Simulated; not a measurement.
# ErN, RPBE +U with spin-orbit coupling: a self-consistent calculation at fixed positions

Program: an electronic-structure code (development build), plane waves with its own PAW datasets. The cell is a known structure type with other elements put in, then strained and with its atoms displaced. It was generated, and needn't be a real material.

## Input

Lengths are in Å, energies in eV and positions fractional. Keys for the starting density, mixing and convergence are left out.

```yaml
crystal:
  lattice:
    - [0.062851, 2.555782, 2.575361]
    - [2.558274, 0.076863, 2.561349]
    - [2.596939, 2.580436, 0.038197]
  atoms:
    - { symbol: Er, position: [0.991253, 0.02184, 0.979928], spin: 3, spin_axis: [0.70932, 0.70481, 0.01043] }
    - { symbol: "N", position: [0.506486, 0.489433, 0.542698] }
kpoints:
  mp_grid: { grid: [6, 6, 6], shift: [0.5, 0.5, 0.0] }
magnetization:
  noncollinear: true
  spin_orbit: true
scf:
  occupations: { method: fermi_dirac }
hamiltonian:
  pseudopotentials: { kind: paw_fr }
  xc: rpbe
  hubbard:
    sites: [{ species: Er, l: f, u_eff: 6.56 }]
    projectors: all-electron-ortho-atomic
basis:
  ecutwfc: 420
```

## Result

- Free energy: -12500.8166 eV per cell, -6250.4083 eV per atom (its zero depends on the PAW datasets)
- Energy extrapolated to zero smearing: -12500.8166 eV per cell
- Valence electrons: 27
- k-points at the start of the run: 216
- Spin: spinor wavefunctions
- Total spin moment of the cell: about (2.0, 2.0, -0.3) μB

Electrons near each atom are the smooth valence density's integral over a sphere (radii in Å: Er 1.40, N 1.02). The spheres may overlap, only waves up to 11 Å⁻¹ are summed, and the values aren't ionic charges. The spin moments are the program's own, under a smooth weight round each atom that overlaps its neighbours', so an atom can show some of a neighbour's spin and they needn't add up to the total.

| Atom | Electrons | Spin moment (x, y, z), μB |
|---|---|---|
| Er 1 | 19.80 | 1.93, 1.91, -0.27 |
| N 2 | 4.75 | 0.00, 0.00, 0.00 |

Eigenvalues of the Hubbard occupation matrices (spin and orbital together):

- Er 1 4f: 0.00 0.01 0.01 1.00 1.00 1.00 1.00 1.00 1.00 1.00 1.00 1.00 1.00 1.00

Long-wave Fourier components of the smooth valence density, as its integral over the cell times exp(-iG·r), in electrons:

| h k l | d, Å | Re | Im |
|---|---|---|---|
| 1 1 1 | 3.003 | 10.9 | 1.49 |
| 0 0 1 | 2.944 | 10.7 | 2.71 |
| 1 0 0 | 2.906 | 10.6 | 0.91 |
| 0 1 0 | 2.884 | 10.5 | -2.14 |
| 1 1 0 | 2.549 | 15.7 | -0.97 |
| 0 1 1 | 2.545 | 15.7 | -0.76 |
| 1 0 1 | 2.528 | 15.3 | 1.35 |
| 1 1 2 | 1.830 | 10.3 | 0.70 |
| 2 1 1 | 1.813 | 10.4 | 0.42 |
| 1 2 1 | 1.809 | 10.4 | -1.11 |
| 1 0 -1 | 1.793 | 10.3 | -0.27 |
| 0 1 -1 | 1.777 | 9.82 | -1.74 |
| 1 -1 0 | 1.759 | 9.86 | 1.46 |
| 1 2 2 | 1.558 | 6.11 | 0.69 |

This state isn't known to be the ground state. An open f shell has many self-consistent states, and a run often ends in a higher one.
